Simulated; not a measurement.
# As4Pa2, HSE06: a self-consistent calculation at fixed positions

Program: an electronic-structure code (development build), plane waves with its own PAW datasets. The cell is strained, with displaced atoms. It was generated, and needn't be a real material.

## Input

Lengths are in Å, energies in eV and positions fractional. Keys for the starting density, mixing and convergence are left out.

```yaml
crystal:
  lattice:
    - [3.996978, 0.017369, -0.02833]
    - [0.017369, 3.982466, -0.003958]
    - [-0.058023, -0.008107, 8.164739]
  atoms:
    - { symbol: As, position: [0.997239, 0.490672, 0.326489] }
    - { symbol: As, position: [0.502496, 0.014203, 0.670408] }
    - { symbol: As, position: [0.003965, 0.008183, 0.99798] }
    - { symbol: As, position: [0.50136, 0.498262, 0.005712] }
    - { symbol: Pa, position: [0.006918, 0.502043, 0.735575] }
    - { symbol: Pa, position: [0.511326, 0.987328, 0.2647] }
kpoints:
  mp_grid: { grid: [3, 3, 2], shift: [0, 0, 0] }
magnetization:
  spin_polarized: false
scf:
  occupations: { method: gaussian, width: 0.1903 }
hamiltonian:
  pseudopotentials: { kind: paw }
  xc: hse06
basis:
  ecutwfc: 420
```

## Result

The hybrid ran on the mesh above. Its free energy and density were then corrected to a 5×5×3 mesh, by adding the change that a PBE run showed between the two meshes.

- Free energy: -46732.0851 eV per cell, -7788.6809 eV per atom (its zero depends on the PAW datasets)
- Valence electrons: 86
- k-points at the start of the run: 10
- Spin: not polarised

Electrons near each atom are the smooth valence density's integral over a sphere (radii in Å: As 1.40, Pa 1.40). The spheres may overlap, only waves up to 11 Å⁻¹ are summed, and the values aren't ionic charges.

| Atom | Electrons |
|---|---|
| As 1 | 14.30 |
| As 2 | 14.28 |
| As 3 | 14.20 |
| As 4 | 14.20 |
| Pa 5 | 9.62 |
| Pa 6 | 9.64 |

Long-wave Fourier components of the smooth valence density, as its integral over the cell times exp(-iG·r), in electrons:

| h k l | d, Å | Re | Im |
|---|---|---|---|
| 0 0 1 | 8.164 | 12.9 | -0.46 |
| 0 0 2 | 4.082 | -3.69 | -0.78 |
| 1 0 0 | 3.997 | 0.00 | 0.39 |
| 0 1 0 | 3.982 | -0.06 | -1.83 |
| 1 0 -1 | 3.610 | -0.54 | 6.76 |
| 0 1 -1 | 3.582 | -0.92 | -8.17 |
| 0 1 1 | 3.577 | 0.53 | 8.28 |
| 1 0 1 | 3.570 | 0.94 | -7.60 |
| 1 0 -2 | 2.876 | -0.22 | -16.4 |
| 0 1 -2 | 2.853 | 0.65 | 13.7 |
| 0 1 2 | 2.848 | 0.05 | -14.1 |
| 1 0 2 | 2.836 | -0.38 | 15.3 |
| 1 1 0 | 2.833 | -8.05 | -0.24 |
| 1 -1 0 | 2.809 | -7.85 | 0.49 |

This state isn't known to be the ground state.
